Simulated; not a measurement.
# TlF3Pb, LDA: a self-consistent calculation at fixed positions

Program: an electronic-structure code (development build), plane waves with its own PAW datasets. The cell is a known structure type with other elements put in, at an estimated volume. It was generated, and needn't be a real material.

## Input

Lengths are in Å, energies in eV and positions fractional. Keys for the starting density, mixing and convergence are left out.

```yaml
crystal:
  lattice:
    - [4.497095, 0.0, 0.0]
    - [0.0, 4.497095, 0.0]
    - [0.0, 0.0, 4.497095]
  atoms:
    - { symbol: Tl, position: [0.5, 0.5, 0.5] }
    - { symbol: F, position: [0.5, 0.0, 0.0] }
    - { symbol: F, position: [0.0, 0.5, 0.0] }
    - { symbol: F, position: [0.0, 0.0, 0.5] }
    - { symbol: Pb, position: [0.0, 0.0, 0.0] }
kpoints:
  mp_grid: { grid: [4, 4, 4], shift: [0.5, 0.5, 0.5] }
magnetization:
  spin_polarized: false
scf:
  occupations: { method: cold, width: 0.12 }
  lower_state_search: "off"
hamiltonian:
  pseudopotentials: { kind: paw }
  xc: lda
basis:
  ecutwfc: 420
```

## Result

- Free energy: -25131.0588 eV per cell, -5026.2118 eV per atom (its zero depends on the PAW datasets)
- Energy extrapolated to zero smearing: -25131.0588 eV per cell
- Valence electrons: 48
- k-points at the start of the run: 4
- Spin: not polarised

Electrons near each atom are the smooth valence density's integral over a sphere (radii in Å: Tl 1.40, F 0.96, Pb 1.40). The spheres may overlap, only waves up to 11 Å⁻¹ are summed, and the values aren't ionic charges.

| Atom | Electrons |
|---|---|
| Tl 1 | 11.08 |
| F 2 | 6.68 |
| F 3 | 6.68 |
| F 4 | 6.68 |
| Pb 5 | 12.11 |

Long-wave Fourier components of the smooth valence density, as its integral over the cell times exp(-iG·r), in electrons:

| h k l | d, Å | Re | Im |
|---|---|---|---|
| 0 0 1 | 4.497 | 7.11 | 0.00 |
| 0 1 0 | 4.497 | 7.11 | 0.00 |
| 1 0 0 | 4.497 | 7.11 | 0.00 |
| 0 1 1 | 3.180 | 9.57 | 0.00 |
| 0 1 -1 | 3.180 | 9.57 | 0.00 |
| 1 0 1 | 3.180 | 9.57 | 0.00 |
| 1 0 -1 | 3.180 | 9.57 | 0.00 |
| 1 1 0 | 3.180 | 9.57 | 0.00 |
| 1 -1 0 | 3.180 | 9.57 | 0.00 |
| 1 1 1 | 2.596 | -14.5 | 0.00 |
| 1 1 -1 | 2.596 | -14.5 | 0.00 |
| 1 -1 1 | 2.596 | -14.5 | 0.00 |
| 1 -1 -1 | 2.596 | -14.5 | 0.00 |
| 0 0 2 | 2.248 | 23.4 | 0.00 |

This state isn't known to be the ground state.
